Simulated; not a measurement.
# Hf8O16, PBE +U: a self-consistent calculation at fixed positions

Program: an electronic-structure code (development build), plane waves with its own PAW datasets. The cell is a crystal's, with a point defect. It was generated, and needn't be a real material.

## Input

Lengths are in Å, energies in eV and positions fractional. Keys for the starting density, mixing and convergence are left out.

```yaml
crystal:
  lattice:
    - [0.0, 5.12951259, 5.12951259]
    - [5.12951259, 0.0, 5.12951259]
    - [5.12951259, 5.12951259, 0.0]
  atoms:
    - { symbol: Hf, position: [0.006603981, 0.006603981, 0.006603981] }
    - { symbol: Hf, position: [0.006603981, 0.006603981, 0.480188057] }
    - { symbol: Hf, position: [0.006603981, 0.480188057, 0.006603981] }
    - { symbol: Hf, position: [0.0, 0.5, 0.5] }
    - { symbol: Hf, position: [0.480188057, 0.006603981, 0.006603981] }
    - { symbol: Hf, position: [0.5, 0.0, 0.5] }
    - { symbol: Hf, position: [0.5, 0.5, 0.0] }
    - { symbol: Hf, position: [0.5, 0.5, 0.5] }
    - { symbol: O, position: [0.125, 0.125, 0.125] }
    - { symbol: O, position: [0.125, 0.125, 0.625] }
    - { symbol: O, position: [0.125, 0.625, 0.125] }
    - { symbol: O, position: [0.125, 0.625, 0.625] }
    - { symbol: O, position: [0.625, 0.125, 0.125] }
    - { symbol: O, position: [0.625, 0.125, 0.625] }
    - { symbol: O, position: [0.625, 0.625, 0.125] }
    - { symbol: O, position: [0.625, 0.625, 0.625] }
    - { symbol: O, position: [0.375, 0.375, 0.375] }
    - { symbol: O, position: [0.375, 0.375, 0.875] }
    - { symbol: O, position: [0.375, 0.875, 0.375] }
    - { symbol: O, position: [0.375, 0.875, 0.875] }
    - { symbol: O, position: [0.875, 0.375, 0.375] }
    - { symbol: O, position: [0.875, 0.375, 0.875] }
    - { symbol: O, position: [0.875, 0.875, 0.375] }
    - { symbol: O, position: [0.875, 0.875, 0.875], spin: 1.0 }
kpoints:
  mp_grid: { grid: [3, 3, 3], shift: [0.0, 0.0, 0.0] }
magnetization:
  spin_polarized: true
scf:
  occupations: { method: fermi_dirac }
hamiltonian:
  pseudopotentials: { kind: paw }
  xc: pbe
  hubbard:
    projectors: all-electron-ortho-atomic
    sites: [{ species: O, l: p, u_eff: 5.27 }]
basis:
  ecutwfc: 420
total_charge: 1
```

## Result

- Free energy: -134871.0428 eV per cell, -5619.6268 eV per atom (its zero depends on the PAW datasets)
- Energy extrapolated to zero smearing: -134871.0402 eV per cell
- Valence electrons: 303
- k-points at the start of the run: 14 (the crystal's symmetry wasn't imposed)
- Spin: collinear

Electrons near each atom are the smooth valence density's integral over a sphere (radii in Å: Hf 1.40, O 0.95). The spheres may overlap, only waves up to 11 Å⁻¹ are summed, and the values aren't ionic charges. The spin moments are the program's own, from other spheres that don't overlap.

| Atom | Electrons | Spin moment, μB |
|---|---|---|
| Hf 1 | 23.91 | 0.00 |
| Hf 2 | 23.91 | 0.00 |
| Hf 3 | 23.91 | 0.00 |
| Hf 4 | 23.86 | 0.00 |
| Hf 5 | 23.91 | 0.00 |
| Hf 6 | 23.86 | 0.00 |
| Hf 7 | 23.86 | 0.00 |
| Hf 8 | 23.86 | 0.00 |
| O 9 | 5.96 | 0.01 |
| O 10 | 5.84 | 0.00 |
| O 11 | 5.81 | 0.11 |
| O 12 | 5.84 | 0.00 |
| O 13 | 5.84 | 0.00 |
| O 14 | 5.81 | 0.11 |
| O 15 | 5.84 | 0.00 |
| O 16 | 5.85 | 0.00 |
| O 17 | 5.85 | 0.03 |
| O 18 | 5.87 | 0.00 |
| O 19 | 5.87 | 0.00 |
| O 20 | 5.87 | 0.00 |
| O 21 | 5.87 | 0.00 |
| O 22 | 5.87 | 0.00 |
| O 23 | 5.87 | 0.00 |
| O 24 | 5.58 | 0.71 |

Long-wave Fourier components of the smooth valence density, as its integral over the cell times exp(-iG·r), in electrons:

| h k l | d, Å | Re | Im |
|---|---|---|---|
| 0 0 1 | 5.923 | -0.04 | -5.69 |
| 0 1 0 | 5.923 | -0.04 | -5.69 |
| 1 0 0 | 5.923 | -0.04 | -5.69 |
| 1 1 1 | 5.923 | 0.04 | -5.69 |
| 0 1 1 | 5.130 | 0.00 | -7.38 |
| 1 0 1 | 5.130 | 0.00 | -7.21 |
| 1 1 0 | 5.130 | 0.00 | -7.38 |
| 0 1 -1 | 3.627 | 0.35 | 0.00 |
| 1 0 -1 | 3.627 | 0.15 | 0.00 |
| 1 1 2 | 3.627 | -0.35 | 0.00 |
| 1 2 1 | 3.627 | -0.15 | 0.00 |
| 1 -1 0 | 3.627 | 0.35 | 0.00 |
| 2 1 1 | 3.627 | -0.35 | 0.00 |
| 0 1 2 | 3.093 | -0.45 | -1.62 |

This state isn't known to be the ground state.
